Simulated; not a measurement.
# Os8Sm4, PBE +U: a self-consistent calculation at fixed positions

Program: an electronic-structure code (development build), plane waves with its own PAW datasets. The cell is a known structure type with other elements put in, at an estimated volume. It was generated, and needn't be a real material.

## Input

Lengths are in Å, energies in eV and positions fractional. Keys for the starting density, mixing and convergence are left out.

```yaml
crystal:
  lattice:
    - [0.0, 7.17863388, 0.0]
    - [4.47534149, 0.0, 0.0]
    - [-4.47534048, 0.0, 7.57346681]
  atoms:
    - { symbol: Os, position: [0.0506, 0.1659, 0.1659] }
    - { symbol: Os, position: [0.5506, 0.1659, 0.6659] }
    - { symbol: Os, position: [0.4494, 0.1659, 0.1659] }
    - { symbol: Os, position: [0.9494, 0.1659, 0.6659] }
    - { symbol: Os, position: [0.4494, 0.8341, 0.3341] }
    - { symbol: Os, position: [0.9494, 0.8341, 0.8341] }
    - { symbol: Os, position: [0.0506, 0.8341, 0.3341] }
    - { symbol: Os, position: [0.5506, 0.8341, 0.8341] }
    - { symbol: Sm, position: [0.25, 0.5383, 0.5383] }
    - { symbol: Sm, position: [0.75, 0.5383, 0.0383] }
    - { symbol: Sm, position: [0.25, 0.4617, 0.9617] }
    - { symbol: Sm, position: [0.75, 0.4617, 0.4617] }
kpoints:
  mp_grid: { grid: [3, 5, 3], shift: [0.5, 0.5, 0.0] }
magnetization:
  spin_polarized: true
scf:
  occupations: { method: fermi_dirac }
hamiltonian:
  pseudopotentials: { kind: paw }
  xc: pbe
  hubbard:
    projectors: all-electron-ortho-atomic
    sites:
      - { species: Os, l: d, u_eff: 1.98 }
      - { species: Sm, l: f, u_eff: 7.05 }
basis:
  ecutwfc: 420
```

## Result

- Free energy: -124030.2005 eV per cell, -10335.8500 eV per atom (its zero depends on the PAW datasets)
- Energy extrapolated to zero smearing: -124029.9798 eV per cell
- Valence electrons: 192
- k-points at the start of the run: 16
- Spin: collinear
- Total spin moment of the cell: about 20.0 μB

Electrons near each atom are the smooth valence density's integral over a sphere (radii in Å: Os 1.40, Sm 1.40). The spheres may overlap, only waves up to 11 Å⁻¹ are summed, and the values aren't ionic charges. The spin moments are the program's own, from other spheres that don't overlap.

| Atom | Electrons | Spin moment, μB |
|---|---|---|
| Os 1 | 14.89 | -0.09 |
| Os 2 | 14.89 | -0.09 |
| Os 3 | 14.89 | -0.09 |
| Os 4 | 14.89 | -0.09 |
| Os 5 | 14.89 | -0.09 |
| Os 6 | 14.89 | -0.09 |
| Os 7 | 14.89 | -0.09 |
| Os 8 | 14.89 | -0.09 |
| Sm 9 | 13.66 | 5.05 |
| Sm 10 | 13.66 | 5.05 |
| Sm 11 | 13.66 | 5.05 |
| Sm 12 | 13.66 | 5.05 |

Long-wave Fourier components of the smooth valence density, as its integral over the cell times exp(-iG·r), in electrons:

| h k l | d, Å | Re | Im |
|---|---|---|---|
| 1 0 1 | 5.210 | -16.4 | 0.00 |
| 1 0 -1 | 5.210 | 16.4 | 0.00 |
| 0 1 0 | 3.853 | 4.15 | 0.00 |
| 0 1 -2 | 3.853 | 4.15 | 0.00 |
| 0 0 2 | 3.787 | -6.46 | 0.00 |
| 2 0 0 | 3.589 | 28.6 | 0.00 |
| 1 1 1 | 2.682 | -31.4 | 0.00 |
| 1 1 -3 | 2.682 | 31.4 | 0.00 |
| 1 -1 3 | 2.682 | -31.4 | 0.00 |
| 1 -1 -1 | 2.682 | 31.4 | 0.00 |
| 2 1 0 | 2.626 | 53.9 | 0.00 |
| 2 1 -2 | 2.626 | 53.9 | 0.00 |
| 2 -1 0 | 2.626 | 53.9 | 0.00 |
| 2 -1 2 | 2.626 | 53.9 | 0.00 |

This state isn't known to be the ground state. An open f shell has many self-consistent states, and a run often ends in a higher one.
